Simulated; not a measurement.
# CaF6Ti, PBE: a self-consistent calculation at fixed positions

Program: an electronic-structure code (development build), plane waves with its own PAW datasets. The cell is a known structure type with other elements put in, then strained and with its atoms displaced. It was generated, and needn't be a real material.

## Input

Lengths are in Å, energies in eV and positions fractional. Keys for the starting density, mixing and convergence are left out.

```yaml
crystal:
  lattice:
    - [2.963955, 1.769633, 4.993659]
    - [-2.849906, 1.795445, 4.914693]
    - [-2.884577, -5.107575, -0.119792]
  atoms:
    - { symbol: Ca, position: [0.98698, 0.511047, 0.500532] }
    - { symbol: F, position: [0.450986, 0.716957, 0.242172] }
    - { symbol: F, position: [0.949019, 0.254877, 0.670981] }
    - { symbol: F, position: [0.954135, 0.22731, 0.207116] }
    - { symbol: F, position: [0.541818, 0.224848, 0.790426] }
    - { symbol: F, position: [0.028027, 0.757603, 0.745124] }
    - { symbol: F, position: [0.065484, 0.769273, 0.316162] }
    - { symbol: Ti, position: [0.942326, 0.000569, 0.95196] }
kpoints:
  mp_grid: { grid: [4, 4, 4], shift: [0.0, 0.0, 0.5] }
magnetization:
  spin_polarized: false
scf:
  occupations: { method: fermi_dirac, width: 0.0138 }
  lower_state_search: "off"
hamiltonian:
  pseudopotentials: { kind: paw }
  xc: pbe
basis:
  ecutwfc: 420
```

## Result

- Free energy: -9176.2776 eV per cell, -1147.0347 eV per atom (its zero depends on the PAW datasets)
- Energy extrapolated to zero smearing: -9176.2776 eV per cell
- Valence electrons: 64
- k-points at the start of the run: 32
- Spin: not polarised

Electrons near each atom are the smooth valence density's integral over a sphere (radii in Å: Ca 1.40, F 0.96, Ti 1.40). The spheres may overlap, only waves up to 11 Å⁻¹ are summed, and the values aren't ionic charges.

| Atom | Electrons |
|---|---|
| Ca 1 | 8.77 |
| F 2 | 6.67 |
| F 3 | 6.68 |
| F 4 | 6.68 |
| F 5 | 6.77 |
| F 6 | 6.75 |
| F 7 | 6.66 |
| Ti 8 | 11.70 |

Long-wave Fourier components of the smooth valence density, as its integral over the cell times exp(-iG·r), in electrons:

| h k l | d, Å | Re | Im |
|---|---|---|---|
| 1 1 0 | 4.924 | 14.4 | 3.50 |
| 1 0 -1 | 4.822 | 0.74 | 0.25 |
| 0 0 1 | 4.790 | -1.06 | 2.31 |
| 0 1 0 | 4.788 | 3.13 | 0.51 |
| 1 1 -1 | 4.270 | 27.2 | 5.86 |
| 1 0 0 | 4.199 | 26.9 | 3.45 |
| 0 1 1 | 4.087 | 26.2 | 0.17 |
| 2 1 -1 | 3.034 | 2.43 | 2.48 |
| 1 2 0 | 2.975 | 2.18 | 6.47 |
| 0 1 -1 | 2.955 | 2.72 | -5.48 |
| 1 1 1 | 2.952 | -1.00 | 0.26 |
| 1 0 -2 | 2.931 | 3.02 | 5.10 |
| 1 -1 -1 | 2.906 | 1.61 | 3.37 |
| 2 2 -1 | 2.594 | 6.43 | 5.99 |

This state isn't known to be the ground state.
